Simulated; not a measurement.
# Rb3Se2S8H, r2SCAN: a self-consistent calculation at fixed positions

Program: an electronic-structure code (development build), plane waves with its own PAW datasets. The cell is a known structure type with other elements put in, at an estimated volume, with no exact symmetry. It was generated, and needn't be a real material.

## Input

Lengths are in Å, energies in eV and positions fractional. Keys for the starting density, mixing and convergence are left out.

```yaml
crystal:
  lattice:
    - [6.06877243, 3.54420255, -0.00593812]
    - [6.01703444, -3.45589908, -0.05144355]
    - [3.60727328, -0.02958675, -8.70871571]
  atoms:
    - { symbol: Rb, position: [0.007458, 0.994185, 0.994768] }
    - { symbol: Rb, position: [0.198016, 0.194735, 0.391697] }
    - { symbol: Rb, position: [0.797212, 0.814435, 0.610994] }
    - { symbol: Se, position: [0.436777, 0.413937, 0.761079] }
    - { symbol: Se, position: [0.578222, 0.579886, 0.226306] }
    - { symbol: S, position: [0.699155, 0.286579, 0.305756] }
    - { symbol: S, position: [0.730265, 0.308592, 0.689116] }
    - { symbol: S, position: [0.304841, 0.728515, 0.693541] }
    - { symbol: S, position: [0.265371, 0.717136, 0.308527] }
    - { symbol: S, position: [0.385789, 0.404937, 0.974324] }
    - { symbol: S, position: [0.616112, 0.603745, 0.016957] }
    - { symbol: S, position: [0.290341, 0.278165, 0.738824] }
    - { symbol: S, position: [0.720098, 0.723723, 0.259673] }
    - { symbol: H, position: [0.51081, 0.495567, 0.989327] }
kpoints:
  mp_grid: { grid: [3, 3, 2], shift: [0.5, 0.5, 0.5] }
magnetization:
  spin_polarized: false
scf:
  occupations: { method: fermi_dirac }
  lower_state_search: "off"
hamiltonian:
  pseudopotentials: { kind: paw }
  xc: r2scan
basis:
  ecutwfc: 500
```

## Result

- Free energy: -28044.2130 eV per cell, -2003.1581 eV per atom (its zero depends on the PAW datasets)
- Energy extrapolated to zero smearing: -28044.2130 eV per cell
- Valence electrons: 108
- k-points at the start of the run: 9
- Spin: not polarised

Electrons near each atom are the smooth valence density's integral over a sphere (radii in Å: Rb 1.40, Se 1.40, S 1.32, H 0.66). The spheres may overlap, only waves up to 11 Å⁻¹ are summed, and the values aren't ionic charges.

| Atom | Electrons |
|---|---|
| Rb 1 | 7.46 |
| Rb 2 | 7.45 |
| Rb 3 | 7.44 |
| Se 4 | 17.74 |
| Se 5 | 17.63 |
| S 6 | 6.24 |
| S 7 | 6.15 |
| S 8 | 5.92 |
| S 9 | 5.79 |
| S 10 | 6.07 |
| S 11 | 6.14 |
| S 12 | 6.06 |
| S 13 | 5.85 |
| H 14 | 0.92 |

Long-wave Fourier components of the smooth valence density, as its integral over the cell times exp(-iG·r), in electrons:

| h k l | d, Å | Re | Im |
|---|---|---|---|
| 0 0 1 | 8.691 | 2.23 | 0.75 |
| 1 0 0 | 5.977 | -28.8 | 1.08 |
| 0 1 0 | 5.878 | -27.2 | 0.27 |
| 1 1 1 | 5.826 | -17.0 | 0.27 |
| 1 1 0 | 5.571 | 25.0 | -1.32 |
| 1 0 1 | 5.450 | 8.06 | -0.89 |
| 0 1 1 | 5.443 | 9.05 | 1.13 |
| 1 0 -1 | 4.527 | -17.2 | 1.66 |
| 0 1 -1 | 4.445 | -19.8 | 0.90 |
| 0 0 2 | 4.346 | -28.5 | -1.28 |
| 1 1 2 | 4.336 | -12.7 | -0.26 |
| 1 1 -1 | 4.034 | 37.7 | -1.65 |
| 0 1 2 | 3.921 | 37.0 | 2.03 |
| 1 0 2 | 3.898 | 39.0 | 0.76 |

This state isn't known to be the ground state.
